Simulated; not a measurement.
# Ni2CaS2, r2SCAN: a self-consistent calculation at fixed positions

Program: an electronic-structure code (development build), plane waves with its own PAW datasets. The cell is a known structure type with other elements put in, then strained and with its atoms displaced. It was generated, and needn't be a real material.

## Input

Lengths are in Å, energies in eV and positions fractional. Keys for the starting density, mixing and convergence are left out.

```yaml
crystal:
  lattice:
    - [1.987228, 3.446883, -0.004821]
    - [-1.98825, 3.447473, 0.002316]
    - [-0.011815, -0.002394, 6.604767]
  atoms:
    - { symbol: Ni, position: [0.359662, 0.290955, 0.386776] }
    - { symbol: Ni, position: [0.713821, 0.615503, 0.594847] }
    - { symbol: Ca, position: [0.918043, 0.004441, 0.991392] }
    - { symbol: S, position: [0.327022, 0.343607, 0.737144] }
    - { symbol: S, position: [0.722224, 0.691599, 0.252699] }
kpoints:
  mp_grid: { grid: [5, 5, 3], shift: [0.0, 0.0, 0.0] }
magnetization:
  spin_polarized: false
scf:
  occupations: { method: fermi_dirac }
  lower_state_search: "off"
hamiltonian:
  pseudopotentials: { kind: paw }
  xc: r2scan
basis:
  ecutwfc: 500
```

## Result

- Free energy: -15327.8484 eV per cell, -3065.5697 eV per atom (its zero depends on the PAW datasets)
- Energy extrapolated to zero smearing: -15327.7459 eV per cell
- Valence electrons: 58
- k-points at the start of the run: 38
- Spin: not polarised

Electrons near each atom are the smooth valence density's integral over a sphere (radii in Å: Ni 1.38, Ca 1.40, S 1.32). The spheres may overlap, only waves up to 11 Å⁻¹ are summed, and the values aren't ionic charges.

| Atom | Electrons |
|---|---|
| Ni 1 | 17.61 |
| Ni 2 | 17.57 |
| Ca 3 | 8.55 |
| S 4 | 5.47 |
| S 5 | 5.52 |

Long-wave Fourier components of the smooth valence density, as its integral over the cell times exp(-iG·r), in electrons:

| h k l | d, Å | Re | Im |
|---|---|---|---|
| 0 0 1 | 6.605 | -18.7 | -1.10 |
| 1 1 0 | 3.447 | -14.2 | 3.17 |
| 0 1 0 | 3.444 | -11.2 | -4.24 |
| 1 0 0 | 3.443 | -9.05 | 6.36 |
| 0 0 2 | 3.302 | 7.26 | 1.12 |
| 1 0 -1 | 3.058 | 23.7 | -3.50 |
| 0 1 1 | 3.058 | 7.93 | -1.20 |
| 1 1 -1 | 3.057 | 6.47 | 1.23 |
| 1 1 1 | 3.055 | 26.8 | 6.98 |
| 0 1 -1 | 3.051 | 25.9 | 6.23 |
| 1 0 1 | 3.049 | 4.64 | 3.37 |
| 1 0 -2 | 2.388 | -16.8 | 9.54 |
| 0 1 2 | 2.387 | 20.8 | 6.87 |
| 1 1 -2 | 2.385 | 22.3 | 0.10 |

This state isn't known to be the ground state.
